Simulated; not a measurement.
# S2Ce2Te2, r2SCAN: a self-consistent calculation at fixed positions

Program: an electronic-structure code (development build), plane waves with its own PAW datasets. The cell is a known structure type with other elements put in, then strained and with its atoms displaced. It was generated, and needn't be a real material.

## Input

Lengths are in Å, energies in eV and positions fractional. Keys for the starting density, mixing and convergence are left out.

```yaml
crystal:
  lattice:
    - [4.264533, 0.001162, -0.009361]
    - [0.001162, 4.427552, -0.035541]
    - [-0.016288, -0.061839, 7.729958]
  atoms:
    - { symbol: S, position: [0.23924, 0.241649, 0.646616] }
    - { symbol: S, position: [0.738934, 0.743154, 0.354323] }
    - { symbol: Ce, position: [0.25727, 0.245447, 0.227766] }
    - { symbol: Ce, position: [0.756519, 0.731965, 0.772357] }
    - { symbol: Te, position: [0.742232, 0.272413, 0.00151] }
    - { symbol: Te, position: [0.261249, 0.730658, 0.001546] }
kpoints:
  mp_grid: { grid: [4, 4, 3], shift: [0.5, 0.5, 0.5] }
magnetization:
  spin_polarized: false
scf:
  occupations: { method: fermi_dirac }
  lower_state_search: "off"
hamiltonian:
  pseudopotentials: { kind: paw }
  xc: r2scan
basis:
  ecutwfc: 500
```

## Result

- Free energy: -28985.5929 eV per cell, -4830.9321 eV per atom (its zero depends on the PAW datasets)
- Energy extrapolated to zero smearing: -28985.5329 eV per cell
- Valence electrons: 68
- k-points at the start of the run: 24
- Spin: not polarised

Electrons near each atom are the smooth valence density's integral over a sphere (radii in Å: S 1.32, Ce 1.40, Te 1.40). The spheres may overlap, only waves up to 11 Å⁻¹ are summed, and the values aren't ionic charges.

| Atom | Electrons |
|---|---|
| S 1 | 5.21 |
| S 2 | 5.21 |
| Ce 3 | 9.50 |
| Ce 4 | 9.49 |
| Te 5 | 14.63 |
| Te 6 | 14.62 |

Long-wave Fourier components of the smooth valence density, as its integral over the cell times exp(-iG·r), in electrons:

| h k l | d, Å | Re | Im |
|---|---|---|---|
| 0 0 1 | 7.729 | 25.4 | -0.26 |
| 0 1 0 | 4.427 | -3.79 | -0.01 |
| 1 0 0 | 4.264 | -1.47 | 0.01 |
| 0 1 -1 | 3.868 | 3.66 | 0.60 |
| 0 0 2 | 3.865 | 8.45 | -0.42 |
| 0 1 1 | 3.815 | -9.67 | -0.58 |
| 1 0 -1 | 3.741 | 5.19 | -0.96 |
| 1 0 1 | 3.727 | -7.81 | 0.96 |
| 1 1 0 | 3.072 | 4.34 | -1.30 |
| 1 -1 0 | 3.071 | -4.07 | -0.94 |
| 0 1 -2 | 2.935 | 5.57 | 0.47 |
| 0 1 2 | 2.889 | -9.42 | -0.30 |
| 1 0 -2 | 2.870 | 6.20 | 0.24 |
| 1 1 -1 | 2.869 | 19.4 | 0.10 |

This state isn't known to be the ground state.
